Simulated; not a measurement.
# Cs2Br6U, a composed functional: a self-consistent calculation at fixed positions

Program: an electronic-structure code (development build), plane waves with its own PAW datasets. The cell is a known structure type with other elements put in, at an estimated volume. It was generated, and needn't be a real material.

## Input

Lengths are in Å, energies in eV and positions fractional. Keys for the starting density, mixing and convergence are left out.

```yaml
crystal:
  lattice:
    - [0.0, 5.576678, 5.576678]
    - [5.576678, 0.0, 5.576678]
    - [5.576678, 5.576678, 0.0]
  atoms:
    - { symbol: Cs, position: [0.25, 0.25, 0.25] }
    - { symbol: Cs, position: [0.75, 0.75, 0.75] }
    - { symbol: Br, position: [0.75, 0.25, 0.25] }
    - { symbol: Br, position: [0.25, 0.75, 0.25] }
    - { symbol: Br, position: [0.25, 0.75, 0.75] }
    - { symbol: Br, position: [0.75, 0.25, 0.75] }
    - { symbol: Br, position: [0.25, 0.25, 0.75] }
    - { symbol: Br, position: [0.75, 0.75, 0.25] }
    - { symbol: U, position: [0.0, 0.0, 0.0] }
kpoints:
  mp_grid: { grid: [3, 3, 3], shift: [0.0, 0.0, 0.0] }
magnetization:
  spin_polarized: false
scf:
  occupations: { method: fermi_dirac, width: 0.0249 }
  lower_state_search: "off"
hamiltonian:
  pseudopotentials: { kind: paw }
  xc:
    exchange: { pbe: { weight: 1.0, kappa: 0.509, mu: 0.1577 } }
    correlation: lda
basis:
  ecutwfc: 420
```

## Result

- Free energy: -42121.3666 eV per cell, -4680.1518 eV per atom (its zero depends on the PAW datasets)
- Energy extrapolated to zero smearing: -42121.3391 eV per cell
- Valence electrons: 74
- k-points at the start of the run: 4
- Spin: not polarised

Electrons near each atom are the smooth valence density's integral over a sphere (radii in Å: Cs 1.40, Br 1.40, U 1.40). The spheres may overlap, only waves up to 11 Å⁻¹ are summed, and the values aren't ionic charges.

| Atom | Electrons |
|---|---|
| Cs 1 | 6.67 |
| Cs 2 | 6.67 |
| Br 3 | 6.11 |
| Br 4 | 6.11 |
| Br 5 | 6.11 |
| Br 6 | 6.11 |
| Br 7 | 6.11 |
| Br 8 | 6.11 |
| U 9 | 10.86 |

Long-wave Fourier components of the smooth valence density, as the integral over the cell of the density times exp(-iG·r), in electrons:

| h k l | d, Å | Re | Im |
|---|---|---|---|
| 0 0 1 | 6.439 | 11.0 | 0.00 |
| 0 1 0 | 6.439 | 11.0 | 0.00 |
| 1 0 0 | 6.439 | 11.0 | 0.00 |
| 1 1 1 | 6.439 | 11.0 | 0.00 |
| 0 1 1 | 5.577 | 8.75 | 0.00 |
| 1 0 1 | 5.577 | 8.75 | 0.00 |
| 1 1 0 | 5.577 | 8.75 | 0.00 |
| 0 1 -1 | 3.943 | 8.41 | 0.00 |
| 1 0 -1 | 3.943 | 8.41 | 0.00 |
| 1 1 2 | 3.943 | 8.41 | 0.00 |
| 1 -1 0 | 3.943 | 8.41 | 0.00 |
| 1 2 1 | 3.943 | 8.41 | 0.00 |
| 2 1 1 | 3.943 | 8.41 | 0.00 |
| 0 1 2 | 3.363 | 6.45 | 0.00 |

This state isn't known to be the ground state.
